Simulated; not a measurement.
# Br2Rb2F8, PBE: a self-consistent calculation at fixed positions

Program: an electronic-structure code (development build), plane waves with its own PAW datasets. The cell is disordered. It was generated, and needn't be a real material.

## Input

Lengths are in Å, energies in eV and positions fractional. Keys for the starting density, mixing and convergence are left out.

```yaml
crystal:
  lattice:
    - [5.397325, 0.622941, 0.216577]
    - [-0.813842, 6.069092, -0.354327]
    - [-1.354961, 1.281758, 6.917173]
  atoms:
    - { symbol: Br, position: [0.929119, 0.48212, 0.323475] }
    - { symbol: Br, position: [0.946339, 0.018873, 0.260182] }
    - { symbol: Rb, position: [0.469354, 0.740699, 0.500391] }
    - { symbol: Rb, position: [0.029553, 0.30586, 0.817322] }
    - { symbol: F, position: [0.65057, 0.346872, 0.088165] }
    - { symbol: F, position: [0.021519, 0.812286, 0.02233] }
    - { symbol: F, position: [0.598305, 0.926335, 0.89696] }
    - { symbol: F, position: [0.626578, 0.206898, 0.354842] }
    - { symbol: F, position: [0.989195, 0.920183, 0.592344] }
    - { symbol: F, position: [0.241313, 0.574018, 0.12834] }
    - { symbol: F, position: [0.291781, 0.294788, 0.31103] }
    - { symbol: F, position: [0.50393, 0.157425, 0.686757] }
kpoints:
  mp_grid: { grid: [4, 3, 3], shift: [0.0, 0.5, 0.0] }
magnetization:
  spin_polarized: false
scf:
  occupations: { method: fermi_dirac }
  lower_state_search: "off"
hamiltonian:
  pseudopotentials: { kind: paw }
  xc: pbe
basis:
  ecutwfc: 420
```

## Result

- Free energy: -18552.7066 eV per cell, -1546.0589 eV per atom (its zero depends on the PAW datasets)
- Energy extrapolated to zero smearing: -18552.4761 eV per cell
- Valence electrons: 88
- k-points at the start of the run: 19
- Spin: not polarised

Electrons near each atom are the smooth valence density's integral over a sphere (radii in Å: Br 1.40, Rb 1.40, F 0.96). The spheres may overlap, only waves up to 11 Å⁻¹ are summed, and the values aren't ionic charges.

| Atom | Electrons |
|---|---|
| Br 1 | 5.75 |
| Br 2 | 5.66 |
| Rb 3 | 7.44 |
| Rb 4 | 7.43 |
| F 5 | 6.51 |
| F 6 | 6.46 |
| F 7 | 6.41 |
| F 8 | 6.49 |
| F 9 | 6.54 |
| F 10 | 6.47 |
| F 11 | 6.49 |
| F 12 | 6.46 |

Long-wave Fourier components of the smooth valence density, as its integral over the cell times exp(-iG·r), in electrons:

| h k l | d, Å | Re | Im |
|---|---|---|---|
| 0 0 1 | 7.030 | 0.27 | -10.9 |
| 0 1 0 | 6.068 | 5.43 | -9.26 |
| 1 0 0 | 5.392 | 0.84 | 2.07 |
| 0 1 1 | 4.963 | -9.76 | 16.0 |
| 1 0 -1 | 4.568 | 8.16 | 3.06 |
| 0 1 -1 | 4.296 | -0.84 | -10.2 |
| 1 0 1 | 4.038 | 2.81 | -0.71 |
| 1 -1 0 | 4.034 | -5.37 | 0.05 |
| 1 1 0 | 4.027 | 4.30 | 17.2 |
| 1 -1 -1 | 3.830 | -1.32 | 1.61 |
| 0 0 2 | 3.515 | -1.46 | -0.14 |
| 1 1 1 | 3.496 | 8.34 | -4.91 |
| 1 1 -1 | 3.492 | -6.55 | 13.8 |
| 0 1 2 | 3.253 | 11.2 | 23.4 |

This state isn't known to be the ground state.
